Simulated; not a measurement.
# O6Hg7Sb, r2SCAN: a self-consistent calculation at fixed positions

Program: an electronic-structure code (development build), plane waves with its own PAW datasets. The cell is a known structure type with other elements put in, at an estimated volume. It was generated, and needn't be a real material.

## Input

Lengths are in Å, energies in eV and positions fractional. Keys for the starting density, mixing and convergence are left out.

```yaml
crystal:
  lattice:
    - [6.276911, 0.0, 0.0]
    - [-3.138456, 5.435971, 0.0]
    - [0.0, -3.623976, 5.852088]
  atoms:
    - { symbol: O, position: [0.402, 0.194, 0.246] }
    - { symbol: O, position: [0.052, 0.454, 0.246] }
    - { symbol: O, position: [0.792, 0.844, 0.246] }
    - { symbol: Hg, position: [0.44, 0.58, 0.33] }
    - { symbol: Hg, position: [0.75, 0.19, 0.33] }
    - { symbol: Hg, position: [0.14, 0.89, 0.33] }
    - { symbol: O, position: [0.888, 0.516, 0.754] }
    - { symbol: O, position: [0.238, 0.126, 0.754] }
    - { symbol: O, position: [0.628, 0.866, 0.754] }
    - { symbol: Hg, position: [0.53, 0.45, 0.67] }
    - { symbol: Hg, position: [0.22, 0.75, 0.67] }
    - { symbol: Hg, position: [0.92, 0.14, 0.67] }
    - { symbol: Hg, position: [0.67, 0.34, 0.01] }
    - { symbol: Sb, position: [0.0, 0.0, 0.0] }
kpoints:
  mp_grid: { grid: [4, 4, 3], shift: [0.0, 0.0, 0.5] }
magnetization:
  spin_polarized: false
scf:
  occupations: { method: fermi_dirac }
  lower_state_search: "off"
hamiltonian:
  pseudopotentials: { kind: paw }
  xc: r2scan
basis:
  ecutwfc: 500
```

## Result

- Free energy: -106685.0352 eV per cell, -7620.3597 eV per atom (its zero depends on the PAW datasets)
- Energy extrapolated to zero smearing: -106684.9872 eV per cell
- Valence electrons: 191
- k-points at the start of the run: 26
- Spin: not polarised

Electrons near each atom are the smooth valence density's integral over a sphere (radii in Å: O 0.95, Hg 1.40, Sb 1.40). The spheres may overlap, only waves up to 11 Å⁻¹ are summed, and the values aren't ionic charges.

| Atom | Electrons |
|---|---|
| O 1 | 5.70 |
| O 2 | 5.70 |
| O 3 | 5.70 |
| Hg 4 | 18.86 |
| Hg 5 | 18.86 |
| Hg 6 | 18.86 |
| O 7 | 5.69 |
| O 8 | 5.69 |
| O 9 | 5.69 |
| Hg 10 | 18.85 |
| Hg 11 | 18.86 |
| Hg 12 | 18.85 |
| Hg 13 | 18.64 |
| Sb 14 | 13.01 |

Long-wave Fourier components of the smooth valence density, as its integral over the cell times exp(-iG·r), in electrons:

| h k l | d, Å | Re | Im |
|---|---|---|---|
| 0 0 1 | 5.852 | -19.5 | -1.09 |
| 0 1 -1 | 5.193 | 3.28 | -9.51 |
| 1 -1 0 | 5.193 | 3.28 | -9.51 |
| 1 0 0 | 5.193 | 3.28 | 9.51 |
| 0 1 0 | 4.622 | 3.69 | -13.2 |
| 1 -1 1 | 4.622 | 3.69 | -13.2 |
| 1 0 -1 | 4.622 | 3.69 | 13.2 |
| 0 1 -2 | 3.415 | 5.96 | -18.9 |
| 1 0 1 | 3.415 | 5.96 | 18.9 |
| 1 -1 -1 | 3.415 | 5.96 | -18.9 |
| 1 1 -1 | 3.139 | -28.4 | 0.00 |
| 1 -2 1 | 3.139 | -28.4 | 0.00 |
| 2 -1 0 | 3.139 | -28.4 | 0.00 |
| 0 1 1 | 2.950 | 2.33 | -15.0 |

This state isn't known to be the ground state.
